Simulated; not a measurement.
# RuS4Lu2, PBE with spin-orbit coupling: a self-consistent calculation at fixed positions

Program: an electronic-structure code (development build), plane waves with its own PAW datasets. The cell is a known structure type with other elements put in, at an estimated volume. It was generated, and needn't be a real material.

## Input

Lengths are in Å, energies in eV and positions fractional. Keys for the starting density, mixing and convergence are left out.

```yaml
crystal:
  lattice:
    - [0.0, 3.457109, 0.0]
    - [3.897745, -1.728554, 5.445838]
    - [3.007505, 0.0, -5.445838]
  atoms:
    - { symbol: Ru, position: [0.0, 0.0, 0.0], spin: 2, spin_axis: [0.48344, 0.0, -0.87538] }
    - { symbol: S, position: [0.3622, 0.7244, 0.0228] }
    - { symbol: S, position: [0.6378, 0.2756, 0.9772] }
    - { symbol: S, position: [0.1045, 0.209, 0.4411] }
    - { symbol: S, position: [0.8955, 0.791, 0.5589] }
    - { symbol: Lu, position: [0.2569, 0.5138, 0.3095] }
    - { symbol: Lu, position: [0.7431, 0.4862, 0.6905] }
kpoints:
  mp_grid: { grid: [5, 3, 3], shift: [0.0, 0.5, 0.5] }
magnetization:
  noncollinear: true
  spin_orbit: true
scf:
  occupations: { method: methfessel_paxton, width: 0.096 }
hamiltonian:
  pseudopotentials: { kind: paw_fr }
  xc: pbe
basis:
  ecutwfc: 420
```

## Result

- Free energy: -38995.0872 eV per cell, -5570.7267 eV per atom (its zero depends on the PAW datasets)
- Energy extrapolated to zero smearing: -38995.0881 eV per cell
- Valence electrons: 90
- k-points at the start of the run: 23
- Spin: spinor wavefunctions, with every site's spin moment under 0.01 μB

Electrons near each atom are the smooth valence density's integral over a sphere (radii in Å: Ru 1.40, S 1.32, Lu 1.40). The spheres may overlap, only waves up to 11 Å⁻¹ are summed, and the values aren't ionic charges.

| Atom | Electrons |
|---|---|
| Ru 1 | 14.97 |
| S 2 | 5.44 |
| S 3 | 5.44 |
| S 4 | 5.56 |
| S 5 | 5.56 |
| Lu 6 | 23.26 |
| Lu 7 | 23.26 |

Long-wave Fourier components of the smooth valence density, as its integral over the cell times exp(-iG·r), in electrons:

| h k l | d, Å | Re | Im |
|---|---|---|---|
| 0 1 0 | 6.045 | -29.5 | 0.00 |
| 0 0 1 | 5.615 | -1.95 | 0.00 |
| 0 1 -1 | 5.446 | 24.1 | 0.00 |
| 0 1 1 | 3.441 | 23.3 | 0.00 |
| 0 2 -1 | 3.325 | 3.83 | 0.00 |
| 1 0 0 | 3.324 | 9.76 | 0.00 |
| 1 -1 0 | 3.324 | 9.77 | 0.00 |
| 0 1 -2 | 3.108 | 32.6 | 0.00 |
| 0 2 0 | 3.022 | 33.9 | 0.00 |
| 1 0 -1 | 3.021 | 36.8 | 0.00 |
| 1 -1 1 | 3.021 | 36.8 | 0.00 |
| 0 0 2 | 2.808 | -7.24 | 0.00 |
| 0 2 -2 | 2.723 | -26.3 | 0.00 |
| 1 -1 -1 | 2.723 | -28.3 | 0.00 |

This state isn't known to be the ground state.
